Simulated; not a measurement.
# Pb2I2F2Cs2Cl2, PBE: a self-consistent calculation at fixed positions

Program: an electronic-structure code (development build), plane waves with its own PAW datasets. The cell is a stack of two films. It was generated, and needn't be a real material.

## Input

Lengths are in Å, energies in eV and positions fractional. Keys for the starting density, mixing and convergence are left out.

```yaml
crystal:
  lattice:
    - [4.106971, 0.004369, -0.088595]
    - [0.004369, 4.421091, -0.053765]
    - [-0.369521, -0.224251, 17.80666]
  atoms:
    - { symbol: Pb, position: [0.705678, 0.62816, 0.318851] }
    - { symbol: Pb, position: [0.221319, 0.093282, 0.167729] }
    - { symbol: I, position: [0.707887, 0.651607, 0.079414] }
    - { symbol: I, position: [0.236401, 0.128536, 0.405561] }
    - { symbol: F, position: [0.216068, 0.636011, 0.245976] }
    - { symbol: F, position: [0.734195, 0.099093, 0.250954] }
    - { symbol: Cs, position: [0.404457, 0.08881, 0.687251] }
    - { symbol: Cs, position: [0.398536, 0.091295, 0.91299] }
    - { symbol: Cl, position: [0.897921, 0.560477, 0.553948] }
    - { symbol: Cl, position: [0.899915, 0.567963, 0.80557] }
kpoints:
  mp_grid: { grid: [5, 4, 1], shift: [0.5, 0.5, 0.5] }
magnetization:
  spin_polarized: false
scf:
  occupations: { method: fermi_dirac }
  lower_state_search: "off"
hamiltonian:
  pseudopotentials: { kind: paw }
  xc: pbe
basis:
  ecutwfc: 420
```

## Result

- Free energy: -53965.0181 eV per cell, -5396.5018 eV per atom (its zero depends on the PAW datasets)
- Energy extrapolated to zero smearing: -53964.9805 eV per cell
- Valence electrons: 108
- k-points at the start of the run: 10
- Spin: not polarised

Electrons near each atom are the smooth valence density's integral over a sphere (radii in Å: Pb 1.40, I 1.40, F 0.96, Cs 1.40, Cl 1.28). The spheres may overlap, only waves up to 11 Å⁻¹ are summed, and the values aren't ionic charges.

| Atom | Electrons |
|---|---|
| Pb 1 | 11.81 |
| Pb 2 | 11.78 |
| I 3 | 15.13 |
| I 4 | 15.05 |
| F 5 | 6.68 |
| F 6 | 6.67 |
| Cs 7 | 6.68 |
| Cs 8 | 6.69 |
| Cl 9 | 6.12 |
| Cl 10 | 6.20 |

Long-wave Fourier components of the smooth valence density, as its integral over the cell times exp(-iG·r), in electrons:

| h k l | d, Å | Re | Im |
|---|---|---|---|
| 0 0 1 | 17.791 | 1.69 | -34.3 |
| 0 0 2 | 8.895 | -15.6 | 1.32 |
| 0 0 3 | 5.930 | 0.47 | -6.21 |
| 0 0 4 | 4.448 | -9.74 | -4.67 |
| 0 1 0 | 4.420 | 2.86 | 2.59 |
| 0 1 -1 | 4.315 | -6.14 | 12.4 |
| 0 1 1 | 4.265 | 1.42 | 5.83 |
| 1 0 0 | 4.104 | -2.23 | -0.09 |
| 1 0 -1 | 4.037 | -5.19 | 8.48 |
| 0 1 -2 | 3.998 | -10.4 | -3.42 |
| 1 0 1 | 3.963 | -6.56 | 9.78 |
| 0 1 2 | 3.920 | 5.27 | 3.12 |
| 1 0 -2 | 3.788 | -7.10 | 1.54 |
| 1 0 2 | 3.668 | 6.32 | 0.99 |

This state isn't known to be the ground state.
